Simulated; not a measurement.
# Co2V2O6, a composed functional +U: a self-consistent calculation at fixed positions

Program: an electronic-structure code (development build), plane waves with its own PAW datasets. The cell is a known structure type with other elements put in, at an estimated volume. It was generated, and needn't be a real material.

## Input

Lengths are in Å, energies in eV and positions fractional. Keys for the starting density, mixing and convergence are left out.

```yaml
crystal:
  lattice:
    - [2.46182836, 4.26401065, 0.0]
    - [-2.46182836, 4.26401065, 0.0]
    - [-2.46182836, 1.4213335, 4.51319347]
  atoms:
    - { symbol: Co, position: [0.35563, 0.28874, 0.06689] }
    - { symbol: Co, position: [0.64437, 0.71126, 0.93311] }
    - { symbol: V, position: [0.14496, 0.71008, 0.43488] }
    - { symbol: V, position: [0.85504, 0.28992, 0.56512] }
    - { symbol: O, position: [0.56231, 0.21308, 0.73923] }
    - { symbol: O, position: [0.22461, 0.82308, 0.73923] }
    - { symbol: O, position: [0.95231, 0.48538, 0.73923] }
    - { symbol: O, position: [0.43769, 0.78692, 0.26077] }
    - { symbol: O, position: [0.77539, 0.17692, 0.26077] }
    - { symbol: O, position: [0.04769, 0.51462, 0.26077] }
kpoints:
  mp_grid: { grid: [5, 5, 4], shift: [0.0, 0.5, 0.0] }
magnetization:
  spin_polarized: false
scf:
  occupations: { method: gaussian, width: 0.0154 }
  lower_state_search: "off"
hamiltonian:
  pseudopotentials: { kind: paw }
  xc:
    exchange: { pbe: { weight: 1.0, kappa: 0.956, mu: 0.1143 } }
    correlation: { pbe: { weight: 1.0, beta: 0.0723 } }
  hubbard:
    projectors: all-electron-ortho-atomic
    sites:
      - { species: Co, l: d, u_eff: 1.09 }
      - { species: V, l: d, u_eff: 6.41 }
basis:
  ecutwfc: 420
```

## Result

- Free energy: -19260.3807 eV per cell, -1926.0381 eV per atom (its zero depends on the PAW datasets)
- Energy extrapolated to zero smearing: -19260.3803 eV per cell
- Valence electrons: 96
- k-points at the start of the run: 51
- Spin: not polarised

Electrons near each atom are the smooth valence density's integral over a sphere (radii in Å: Co 1.39, V 1.40, O 0.95). The spheres may overlap, only waves up to 11 Å⁻¹ are summed, and the values aren't ionic charges.

| Atom | Electrons |
|---|---|
| Co 1 | 16.93 |
| Co 2 | 16.93 |
| V 3 | 13.69 |
| V 4 | 13.69 |
| O 5 | 5.74 |
| O 6 | 5.74 |
| O 7 | 5.74 |
| O 8 | 5.74 |
| O 9 | 5.74 |
| O 10 | 5.74 |

Eigenvalues of the Hubbard occupation matrices (for one spin):

- Co 1 3d: 0.45 0.45 0.96 0.97 0.97
- Co 2 3d: 0.45 0.45 0.96 0.97 0.97
- V 3 3d: 0.16 0.30 0.30 0.42 0.43
- V 4 3d: 0.16 0.30 0.30 0.42 0.43

Long-wave Fourier components of the smooth valence density, as its integral over the cell times exp(-iG·r), in electrons:

| h k l | d, Å | Re | Im |
|---|---|---|---|
| 0 0 1 | 4.513 | 5.69 | 0.00 |
| 0 1 1 | 4.067 | -3.55 | 0.00 |
| 1 0 0 | 4.067 | -3.55 | 0.00 |
| 1 1 0 | 4.067 | -3.55 | 0.00 |
| 0 1 0 | 3.608 | -14.2 | 0.00 |
| 1 0 -1 | 3.608 | -14.2 | 0.00 |
| 1 1 1 | 3.608 | -14.2 | 0.00 |
| 1 1 -1 | 2.651 | -31.4 | 0.00 |
| 0 1 2 | 2.651 | -31.4 | 0.00 |
| 1 0 1 | 2.651 | -31.4 | 0.00 |
| 1 -1 -1 | 2.462 | 25.3 | 0.00 |
| 2 1 0 | 2.462 | 25.3 | 0.00 |
| 1 2 1 | 2.462 | 25.3 | 0.00 |
| 0 1 -1 | 2.286 | 0.61 | 0.00 |

A later search on this cell and these settings reached a lower state, so the state above isn't the ground state.
